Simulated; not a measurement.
# Cl, r2SCAN: a self-consistent calculation at fixed positions

Program: an electronic-structure code (development build), plane waves with its own PAW datasets. The system is an isolated atom, molecule or cluster in a periodic box.

## Input

Lengths are in Å, energies in eV and positions fractional. Keys for the starting density, mixing and convergence are left out.

```yaml
crystal:
  lattice:
    - [7.418272, 0.0, 0.0]
    - [0.0, 7.418272, 0.0]
    - [0.0, 0.0, 7.418272]
  atoms:
    - { symbol: Cl, position: [0.5, 0.5, 0.5], spin: 2.0 }
kpoints:
  mp_grid: { grid: [1, 1, 1], shift: [0.0, 0.0, 0.0] }
magnetization:
  spin_polarized: true
scf:
  occupations: { method: fermi_dirac }
hamiltonian:
  pseudopotentials: { kind: paw }
  xc: r2scan
basis:
  ecutwfc: 500
total_charge: 1
```

## Result

- Free energy: -1072.3772 eV per cell, -1072.3772 eV per atom (its zero depends on the PAW datasets)
- Energy extrapolated to zero smearing: -1072.3765 eV per cell
- Valence electrons: 6
- k-points at the start of the run: 1 (the crystal's symmetry wasn't imposed)
- Spin: collinear
- Total spin moment of the cell: about 2.0 μB

Electrons near each atom are the smooth valence density's integral over a sphere (radii in Å: Cl 1.28). The spheres may overlap, only waves up to 11 Å⁻¹ are summed, and the values aren't ionic charges. The spin moments are the program's own, from other spheres that don't overlap.

| Atom | Electrons | Spin moment, μB |
|---|---|---|
| Cl 1 | 5.29 | 2.00 |

Long-wave Fourier components of the smooth valence density, as its integral over the cell times exp(-iG·r), in electrons:

| h k l | d, Å | Re | Im |
|---|---|---|---|
| 0 0 1 | 7.418 | -5.41 | 0.00 |
| 0 1 0 | 7.418 | -5.40 | 0.00 |
| 1 0 0 | 7.418 | -5.41 | 0.00 |
| 0 1 1 | 5.245 | 4.94 | 0.00 |
| 0 1 -1 | 5.245 | 4.79 | 0.00 |
| 1 0 1 | 5.245 | 4.80 | 0.00 |
| 1 0 -1 | 5.245 | 4.94 | 0.00 |
| 1 1 0 | 5.245 | 4.94 | 0.00 |
| 1 -1 0 | 5.245 | 4.79 | 0.00 |
| 1 1 1 | 4.283 | -4.46 | 0.00 |
| 1 1 -1 | 4.283 | -4.45 | 0.00 |
| 1 -1 1 | 4.283 | -4.19 | 0.00 |
| 1 -1 -1 | 4.283 | -4.45 | 0.00 |
| 0 0 2 | 3.709 | 3.96 | 0.00 |

This state isn't known to be the ground state.
